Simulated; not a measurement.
# RbO2, LC-ωPBE: a self-consistent calculation at fixed positions

Program: an electronic-structure code (development build), plane waves with its own PAW datasets. The cell is a known structure type with other elements put in, at an estimated volume. It was generated, and needn't be a real material.

## Input

Lengths are in Å, energies in eV and positions fractional. Keys for the starting density, mixing and convergence are left out.

```yaml
crystal:
  lattice:
    - [0.0, 3.019527, 3.019527]
    - [3.019527, 0.0, 3.019527]
    - [3.019527, 3.019527, 0.0]
  atoms:
    - { symbol: Rb, position: [0.0, 0.0, 0.0] }
    - { symbol: O, position: [0.25, 0.25, 0.25] }
    - { symbol: O, position: [0.75, 0.75, 0.75] }
kpoints:
  mp_grid: { grid: [3, 3, 3], shift: [0, 0, 0] }
magnetization:
  spin_polarized: false
scf:
  occupations: { method: fermi_dirac }
hamiltonian:
  pseudopotentials: { kind: paw }
  xc: lc_wpbe
basis:
  ecutwfc: 420
```

## Result

The hybrid ran on the mesh above. Its free energy and density were then corrected to a 5×5×5 mesh, by adding the change that a PBE run showed between the two meshes.

- Free energy: -4391.0039 eV per cell, -1463.6680 eV per atom (its zero depends on the PAW datasets)
- Valence electrons: 21
- k-points at the start of the run: 4
- Spin: not polarised

Electrons near each atom are the smooth valence density's integral over a sphere (radii in Å: Rb 1.40, O 0.95). The spheres may overlap, only waves up to 11 Å⁻¹ are summed, and the values aren't ionic charges.

| Atom | Electrons |
|---|---|
| Rb 1 | 7.55 |
| O 2 | 5.21 |
| O 3 | 5.21 |

Long-wave Fourier components of the smooth valence density, as the integral over the cell of the density times exp(-iG·r), in electrons:

| h k l | d, Å | Re | Im |
|---|---|---|---|
| 0 0 1 | 3.487 | 4.97 | 0.00 |
| 0 1 0 | 3.487 | 4.97 | 0.00 |
| 1 0 0 | 3.487 | 4.97 | 0.00 |
| 1 1 1 | 3.487 | 4.97 | 0.00 |
| 0 1 1 | 3.019 | -4.46 | 0.00 |
| 1 0 1 | 3.019 | -4.46 | 0.00 |
| 1 1 0 | 3.019 | -4.46 | 0.00 |
| 0 1 -1 | 2.135 | 8.45 | 0.00 |
| 1 0 -1 | 2.135 | 8.45 | 0.00 |
| 1 1 2 | 2.135 | 8.45 | 0.00 |
| 1 2 1 | 2.135 | 8.45 | 0.00 |
| 1 -1 0 | 2.135 | 8.45 | 0.00 |
| 2 1 1 | 2.135 | 8.45 | 0.00 |
| 0 1 2 | 1.821 | 1.32 | 0.00 |

A later search on this cell and these settings reached a state 999 meV per atom lower, so the state above isn't the ground state.
